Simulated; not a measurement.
# ZrCd, PBEsol with spin-orbit coupling: a self-consistent calculation at fixed positions

Program: an electronic-structure code (development build), plane waves with its own PAW datasets. The cell is a known structure type with other elements put in, then strained and with its atoms displaced. It was generated, and needn't be a real material.

## Input

Lengths are in Å, energies in eV and positions fractional. Keys for the starting density, mixing and convergence are left out.

```yaml
crystal:
  lattice:
    - [-0.000518, 2.672637, 2.682622]
    - [2.678689, 0.002755, 2.679349]
    - [2.682558, 2.673233, -0.001114]
  atoms:
    - { symbol: Zr, position: [0.999212, 0.977608, 0.002617] }
    - { symbol: Cd, position: [0.489403, 0.502155, 0.496245] }
kpoints:
  mp_grid: { grid: [6, 6, 6], shift: [0.5, 0.5, 0.5] }
magnetization:
  noncollinear: true
  spin_orbit: true
scf:
  occupations: { method: fermi_dirac }
hamiltonian:
  pseudopotentials: { kind: paw_fr }
  xc: pbesol
basis:
  ecutwfc: 420
```

## Result

- Free energy: -12314.6781 eV per cell, -6157.3390 eV per atom (its zero depends on the PAW datasets)
- Energy extrapolated to zero smearing: -12314.6381 eV per cell
- Valence electrons: 32
- k-points at the start of the run: 108
- Spin: spinor wavefunctions, with every site's spin moment under 0.01 μB

Electrons near each atom are the smooth valence density's integral over a sphere (radii in Å: Zr 1.40, Cd 1.40). The spheres may overlap, only waves up to 11 Å⁻¹ are summed, and the values aren't ionic charges.

| Atom | Electrons |
|---|---|
| Zr 1 | 10.22 |
| Cd 2 | 19.33 |

Long-wave Fourier components of the smooth valence density, as its integral over the cell times exp(-iG·r), in electrons:

| h k l | d, Å | Re | Im |
|---|---|---|---|
| 0 0 1 | 3.094 | -7.59 | -0.43 |
| 1 0 0 | 3.094 | -7.57 | -0.89 |
| 1 1 1 | 3.093 | -7.61 | -0.26 |
| 0 1 0 | 3.088 | -7.65 | 1.05 |
| 1 1 0 | 2.682 | 17.3 | 1.38 |
| 0 1 1 | 2.681 | 17.3 | 0.74 |
| 1 0 1 | 2.672 | 17.3 | 1.06 |
| 1 0 -1 | 1.897 | 11.4 | 0.43 |
| 1 2 1 | 1.894 | 11.3 | 1.30 |
| 1 1 2 | 1.893 | 11.3 | 1.17 |
| 2 1 1 | 1.893 | 11.3 | 1.60 |
| 0 1 -1 | 1.892 | 11.3 | 0.13 |
| 1 -1 0 | 1.891 | 11.3 | 0.29 |
| 2 1 0 | 1.617 | -4.76 | -0.53 |

This state isn't known to be the ground state.
